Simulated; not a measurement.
# CH4, a composed functional: a self-consistent calculation at fixed positions

Program: an electronic-structure code (development build), plane waves with its own PAW datasets. The system is an isolated atom, molecule or cluster in a periodic box.

## Input

Lengths are in Å, energies in eV and positions fractional. Keys for the starting density, mixing and convergence are left out.

```yaml
crystal:
  lattice:
    - [11.239025, 0.0, 0.0]
    - [0.0, 11.313428, 0.0]
    - [0.0, 0.0, 11.391718]
  atoms:
    - { symbol: C, position: [0.491622028, 0.484140588, 0.505738916] }
    - { symbol: H, position: [0.519311269, 0.572605367, 0.526173688] }
    - { symbol: H, position: [0.569775973, 0.427394633, 0.510844354] }
    - { symbol: H, position: [0.430224027, 0.455395574, 0.575542649] }
    - { symbol: H, position: [0.452432523, 0.474520722, 0.424457351] }
kpoints:
  mp_grid: { grid: [1, 1, 1], shift: [0.0, 0.0, 0.0] }
magnetization:
  spin_polarized: false
scf:
  occupations: { method: gaussian, width: 0.0419 }
  lower_state_search: "off"
hamiltonian:
  pseudopotentials: { kind: paw }
  xc: { exchange: r2scan, correlation: pbe }
basis:
  ecutwfc: 500
```

## Result

- Free energy: -317.1706 eV per cell, -63.4341 eV per atom (its zero depends on the PAW datasets)
- Energy extrapolated to zero smearing: -317.1706 eV per cell
- Valence electrons: 8
- k-points at the start of the run: 1
- Spin: not polarised

Electrons near each atom are the smooth valence density's integral over a sphere (radii in Å: C 1.06, H 0.66). The spheres may overlap, only waves up to 11 Å⁻¹ are summed, and the values aren't ionic charges.

| Atom | Electrons |
|---|---|
| C 1 | 4.69 |
| H 2 | 0.90 |
| H 3 | 0.88 |
| H 4 | 0.87 |
| H 5 | 0.96 |

Long-wave Fourier components of the smooth valence density, as its integral over the cell times exp(-iG·r), in electrons:

| h k l | d, Å | Re | Im |
|---|---|---|---|
| 0 0 1 | 11.392 | -7.52 | 0.36 |
| 0 1 0 | 11.313 | -7.48 | -0.80 |
| 1 0 0 | 11.239 | -7.50 | -0.37 |
| 0 1 1 | 8.027 | 7.05 | 0.42 |
| 0 1 -1 | 8.027 | 7.00 | 1.06 |
| 1 0 1 | 8.001 | 7.08 | -0.03 |
| 1 0 -1 | 8.001 | 7.04 | 0.62 |
| 1 1 0 | 7.973 | 6.97 | 1.10 |
| 1 -1 0 | 7.973 | 7.06 | -0.33 |
| 1 1 1 | 6.532 | -6.61 | -0.71 |
| 1 1 -1 | 6.532 | -6.53 | -1.24 |
| 1 -1 1 | 6.532 | -6.63 | 0.66 |
| 1 -1 -1 | 6.532 | -6.63 | 0.04 |
| 0 0 2 | 5.696 | 6.25 | -0.65 |

This state isn't known to be the ground state.
